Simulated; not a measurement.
# Nd2Ca6, PBE: a self-consistent calculation at fixed positions

Program: an electronic-structure code (development build), plane waves with its own PAW datasets. The cell is a known structure type with other elements put in, at an estimated volume. It was generated, and needn't be a real material.

## Input

Lengths are in Å, energies in eV and positions fractional. Keys for the starting density, mixing and convergence are left out.

```yaml
crystal:
  lattice:
    - [4.7117275, 0.0, 4.7117275]
    - [0.0, 4.7117275, 0.0]
    - [4.7117275, 0.0, -4.7117275]
  atoms:
    - { symbol: Nd, position: [0.0, 0.0, 0.0] }
    - { symbol: Nd, position: [0.5, 0.0, 0.5] }
    - { symbol: Ca, position: [0.25, 0.5, 0.75] }
    - { symbol: Ca, position: [0.75, 0.5, 0.25] }
    - { symbol: Ca, position: [0.0, 0.0, 0.5] }
    - { symbol: Ca, position: [0.5, 0.0, 0.0] }
    - { symbol: Ca, position: [0.25, 0.5, 0.25] }
    - { symbol: Ca, position: [0.75, 0.5, 0.75] }
  symmetry: { detect: false, time_reversal: true }
kpoints:
  mp_grid: { grid: [3, 4, 3], shift: [0.5, 0.0, 0.5] }
magnetization:
  spin_polarized: true
scf:
  occupations: { method: fermi_dirac }
  lower_state_search: "off"
hamiltonian:
  pseudopotentials: { kind: paw }
  xc: pbe
basis:
  ecutwfc: 420
```

## Result

- Free energy: -25558.1387 eV per cell, -3194.7673 eV per atom (its zero depends on the PAW datasets)
- Energy extrapolated to zero smearing: -25557.8941 eV per cell
- Valence electrons: 88
- k-points at the start of the run: 19
- Spin: collinear
- Total spin moment of the cell: about 0.0 μB

Electrons near each atom are the smooth valence density's integral over a sphere (radii in Å: Nd 1.40, Ca 1.40). The spheres may overlap, only waves up to 11 Å⁻¹ are summed, and the values aren't ionic charges. The spin moments are the program's own, from other spheres that don't overlap.

| Atom | Electrons | Spin moment, μB |
|---|---|---|
| Nd 1 | 11.77 | -3.81 |
| Nd 2 | 11.77 | 3.81 |
| Ca 3 | 8.67 | 0.00 |
| Ca 4 | 8.67 | 0.00 |
| Ca 5 | 8.66 | 0.00 |
| Ca 6 | 8.66 | 0.00 |
| Ca 7 | 8.67 | 0.00 |
| Ca 8 | 8.67 | 0.00 |

Long-wave Fourier components of the smooth valence density, as its integral over the cell times exp(-iG·r), in electrons:

| h k l | d, Å | Re | Im |
|---|---|---|---|
| 0 1 0 | 4.712 | 4.86 | 0.00 |
| 1 0 1 | 4.712 | 4.86 | 0.00 |
| 1 0 -1 | 4.712 | 4.86 | 0.00 |
| 0 0 2 | 3.332 | 2.63 | 0.00 |
| 1 1 1 | 3.332 | 2.64 | 0.00 |
| 1 1 -1 | 3.332 | 2.64 | 0.00 |
| 1 -1 1 | 3.332 | 2.64 | 0.00 |
| 1 -1 -1 | 3.332 | 2.64 | 0.00 |
| 2 0 0 | 3.332 | 2.63 | 0.00 |
| 0 1 2 | 2.720 | 42.1 | 0.00 |
| 0 1 -2 | 2.720 | 42.1 | 0.00 |
| 2 1 0 | 2.720 | 42.1 | 0.00 |
| 2 -1 0 | 2.720 | 42.1 | 0.00 |
| 0 2 0 | 2.356 | 36.1 | 0.00 |

This state isn't known to be the ground state. An open f shell has many self-consistent states, and a run often ends in a higher one.
